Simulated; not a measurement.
# Mo2Rb4O7F, a composed functional: a self-consistent calculation at fixed positions

Program: an electronic-structure code (development build), plane waves with its own PAW datasets. The cell is a crystal's, with a point defect. It was generated, and needn't be a real material.

## Input

Lengths are in Å, energies in eV and positions fractional. Keys for the starting density, mixing and convergence are left out.

```yaml
crystal:
  lattice:
    - [-0.142077, 6.252857, 0.069355]
    - [6.342487, -3.272084, 0.074919]
    - [3.198876, -0.155516, -6.926593]
  atoms:
    - { symbol: Mo, position: [0.182769, 0.356356, 0.772385] }
    - { symbol: Mo, position: [0.814566, 0.629354, 0.241343] }
    - { symbol: Rb, position: [0.49562, 0.039592, 0.759742] }
    - { symbol: Rb, position: [0.480585, 0.96491, 0.245152] }
    - { symbol: O, position: [0.370161, 0.679901, 0.630135] }
    - { symbol: O, position: [0.668254, 0.321942, 0.365539] }
    - { symbol: F, position: [0.080144, 0.163687, 0.664666] }
    - { symbol: O, position: [0.903473, 0.838014, 0.333068] }
    - { symbol: Rb, position: [0.840155, 0.695668, 0.735031] }
    - { symbol: Rb, position: [0.168145, 0.307179, 0.264287] }
    - { symbol: O, position: [0.409027, 0.298549, 0.925733] }
    - { symbol: O, position: [0.089834, 0.733366, 0.071859] }
    - { symbol: O, position: [0.623982, 0.712872, 0.062853] }
    - { symbol: O, position: [0.878227, 0.275718, 0.944735] }
kpoints:
  mp_grid: { grid: [4, 3, 3], shift: [0.0, 0.0, 0.5] }
magnetization:
  spin_polarized: false
scf:
  occupations: { method: gaussian, width: 0.1157 }
  lower_state_search: "off"
hamiltonian:
  pseudopotentials: { kind: paw }
  xc:
    exchange: { pbe: { weight: 1.0, kappa: 1.128, mu: 0.2598 } }
    correlation: pbe
basis:
  ecutwfc: 420
```

## Result

- Free energy: -27978.6134 eV per cell, -1998.4724 eV per atom (its zero depends on the PAW datasets)
- Energy extrapolated to zero smearing: -27978.5772 eV per cell
- Valence electrons: 113
- k-points at the start of the run: 19
- Spin: not polarised

Electrons near each atom are the smooth valence density's integral over a sphere (radii in Å: Mo 1.40, Rb 1.40, O 0.95, F 0.96). The spheres may overlap, only waves up to 11 Å⁻¹ are summed, and the values aren't ionic charges.

| Atom | Electrons |
|---|---|
| Mo 1 | 13.65 |
| Mo 2 | 14.13 |
| Rb 3 | 7.50 |
| Rb 4 | 7.51 |
| O 5 | 5.63 |
| O 6 | 5.74 |
| F 7 | 6.89 |
| O 8 | 5.78 |
| Rb 9 | 7.51 |
| Rb 10 | 7.49 |
| O 11 | 5.61 |
| O 12 | 5.65 |
| O 13 | 5.61 |
| O 14 | 5.52 |

Long-wave Fourier components of the smooth valence density, as its integral over the cell times exp(-iG·r), in electrons:

| h k l | d, Å | Re | Im |
|---|---|---|---|
| 0 0 1 | 6.980 | 9.03 | 0.35 |
| 0 1 0 | 5.737 | -9.11 | -1.40 |
| 0 1 1 | 5.698 | 13.1 | 0.30 |
| 1 -1 0 | 5.562 | 11.4 | -1.65 |
| 1 0 0 | 5.413 | 6.08 | 1.57 |
| 1 -1 -1 | 4.896 | 17.4 | -3.58 |
| 1 0 1 | 4.679 | 18.8 | -0.13 |
| 1 0 -1 | 3.965 | -19.3 | 1.27 |
| 1 -1 1 | 3.954 | -18.9 | 0.44 |
| 0 1 -1 | 3.753 | -19.6 | -1.11 |
| 0 1 2 | 3.720 | 20.2 | -0.71 |
| 1 -2 -1 | 3.523 | -11.9 | -1.67 |
| 0 0 2 | 3.490 | -29.4 | 0.55 |
| 1 1 1 | 3.368 | -5.86 | 2.09 |

This state isn't known to be the ground state.
